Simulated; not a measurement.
# SCSeH2, BLYP: a self-consistent calculation at fixed positions

Program: an electronic-structure code (development build), plane waves with its own PAW datasets. The system is an isolated atom, molecule or cluster in a periodic box.

## Input

Lengths are in Å, energies in eV and positions fractional. Keys for the starting density, mixing and convergence are left out.

```yaml
crystal:
  lattice:
    - [13.352353, 0.0, 0.0]
    - [0.0, 13.093486, 0.0]
    - [0.0, 0.0, 13.795716]
  atoms:
    - { symbol: S, position: [0.409904972, 0.449298662, 0.513744276] }
    - { symbol: C, position: [0.522444591, 0.471010905, 0.448323457] }
    - { symbol: Se, position: [0.590095028, 0.581990922, 0.466992361] }
    - { symbol: H, position: [0.443038316, 0.480238645, 0.603268457] }
    - { symbol: H, position: [0.548395351, 0.418009078, 0.396731543] }
kpoints:
  mp_grid: { grid: [1, 1, 1], shift: [0.0, 0.0, 0.0] }
magnetization:
  spin_polarized: false
scf:
  occupations: { method: fermi_dirac }
  lower_state_search: "off"
hamiltonian:
  pseudopotentials: { kind: paw }
  xc: blyp
basis:
  ecutwfc: 420
```

## Result

- Free energy: -6669.0329 eV per cell, -1333.8066 eV per atom (its zero depends on the PAW datasets)
- Energy extrapolated to zero smearing: -6669.0322 eV per cell
- Valence electrons: 28
- k-points at the start of the run: 1
- Spin: not polarised

Electrons near each atom are the smooth valence density's integral over a sphere (radii in Å: S 1.32, C 1.06, Se 1.40, H 0.66). The spheres may overlap, only waves up to 11 Å⁻¹ are summed, and the values aren't ionic charges.

| Atom | Electrons |
|---|---|
| S 1 | 5.62 |
| C 2 | 4.26 |
| Se 3 | 15.29 |
| H 4 | 0.73 |
| H 5 | 0.91 |

Long-wave Fourier components of the smooth valence density, as its integral over the cell times exp(-iG·r), in electrons:

| h k l | d, Å | Re | Im |
|---|---|---|---|
| 0 0 1 | 13.796 | -26.3 | -3.99 |
| 1 0 0 | 13.352 | -23.7 | 5.83 |
| 0 1 0 | 13.094 | -24.6 | 4.68 |
| 1 0 1 | 9.595 | 24.7 | -2.10 |
| 1 0 -1 | 9.595 | 19.7 | -8.99 |
| 0 1 1 | 9.497 | 24.4 | -1.13 |
| 0 1 -1 | 9.497 | 21.8 | -8.04 |
| 1 1 0 | 9.349 | 16.1 | -8.57 |
| 1 -1 0 | 9.349 | 25.6 | -1.09 |
| 1 1 1 | 7.739 | -18.2 | 5.91 |
| 1 1 -1 | 7.739 | -11.8 | 10.7 |
| 1 -1 1 | 7.739 | -25.3 | -2.70 |
| 1 -1 -1 | 7.739 | -23.0 | 4.53 |
| 0 0 2 | 6.898 | 21.9 | 7.21 |

This state isn't known to be the ground state.
